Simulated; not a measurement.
# O8HgCr4, revPBE +U: a self-consistent calculation at fixed positions

Program: an electronic-structure code (development build), plane waves with its own PAW datasets. The cell is a known structure type with other elements put in, at an estimated volume. It was generated, and needn't be a real material.

## Input

Lengths are in Å, energies in eV and positions fractional. Keys for the starting density, mixing and convergence are left out.

```yaml
crystal:
  lattice:
    - [0.0, 2.84384457, 0.0]
    - [0.04298573, -1.42192228, 6.69596278]
    - [6.7389485, -1.42192228, 0.0]
  symmetry: { detect: false, time_reversal: true }
  atoms:
    - { symbol: O, position: [0.162, 0.623, 0.701] }
    - { symbol: O, position: [0.838, 0.377, 0.299] }
    - { symbol: O, position: [0.153, 0.358, 0.948] }
    - { symbol: O, position: [0.847, 0.642, 0.052] }
    - { symbol: Hg, position: [0.5, 0.0, 0.0] }
    - { symbol: O, position: [0.54, 0.701, 0.379] }
    - { symbol: O, position: [0.46, 0.299, 0.621] }
    - { symbol: Cr, position: [0.163, 0.816, 0.51], spin: 3.0 }
    - { symbol: Cr, position: [0.837, 0.184, 0.49], spin: -3.0 }
    - { symbol: O, position: [0.205, 0.051, 0.359] }
    - { symbol: O, position: [0.795, 0.949, 0.641] }
    - { symbol: Cr, position: [0.347, 0.511, 0.183], spin: 3.0 }
    - { symbol: Cr, position: [0.653, 0.489, 0.817], spin: -3.0 }
kpoints:
  mp_grid: { grid: [7, 3, 3], shift: [0.0, 0.5, 0.5] }
magnetization:
  spin_polarized: true
scf:
  occupations: { method: fermi_dirac }
  lower_state_search: standard
hamiltonian:
  pseudopotentials: { kind: paw }
  xc: revpbe
  hubbard:
    projectors: all-electron-ortho-atomic
    sites: [{ species: Cr, l: d, u_eff: 2.6 }]
basis:
  ecutwfc: 420
```

## Result

- Free energy: -31889.7727 eV per cell, -2453.0594 eV per atom (its zero depends on the PAW datasets)
- Energy extrapolated to zero smearing: -31889.7214 eV per cell
- Valence electrons: 124
- k-points at the start of the run: 32
- Spin: collinear
- Total spin moment of the cell: about -8.7 μB

Electrons near each atom are the smooth valence density's integral over a sphere (radii in Å: O 0.95, Hg 1.40, Cr 1.40). The spheres may overlap, only waves up to 11 Å⁻¹ are summed, and the values aren't ionic charges. The spin moments are the program's own, from other spheres that don't overlap.

| Atom | Electrons | Spin moment, μB |
|---|---|---|
| O 1 | 5.85 | 0.16 |
| O 2 | 5.85 | 0.16 |
| O 3 | 5.81 | 0.06 |
| O 4 | 5.81 | 0.06 |
| Hg 5 | 18.42 | 0.07 |
| O 6 | 5.85 | 0.16 |
| O 7 | 5.85 | 0.16 |
| Cr 8 | 15.32 | -1.87 |
| Cr 9 | 15.32 | -1.87 |
| O 10 | 5.81 | 0.06 |
| O 11 | 5.81 | 0.06 |
| Cr 12 | 15.24 | -1.93 |
| Cr 13 | 15.24 | -1.93 |

Long-wave Fourier components of the smooth valence density, as its integral over the cell times exp(-iG·r), in electrons:

| h k l | d, Å | Re | Im |
|---|---|---|---|
| 0 0 1 | 6.739 | -4.97 | 0.00 |
| 0 1 0 | 6.696 | -4.93 | 0.00 |
| 0 1 1 | 4.765 | -10.4 | 0.00 |
| 0 1 -1 | 4.735 | -10.6 | 0.00 |
| 0 0 2 | 3.369 | 18.5 | 0.00 |
| 0 2 0 | 3.348 | 17.9 | 0.00 |
| 0 1 2 | 3.018 | 36.4 | 0.00 |
| 0 2 1 | 3.006 | 26.2 | 0.00 |
| 0 1 -2 | 3.002 | 25.9 | 0.00 |
| 0 2 -1 | 2.991 | 36.4 | 0.00 |
| 1 0 0 | 2.725 | -8.95 | 0.00 |
| 1 -1 -1 | 2.725 | -8.95 | 0.00 |
| 1 0 -1 | 2.724 | -9.03 | 0.00 |
| 1 -1 0 | 2.724 | -9.03 | 0.00 |

This state isn't known to be the ground state.
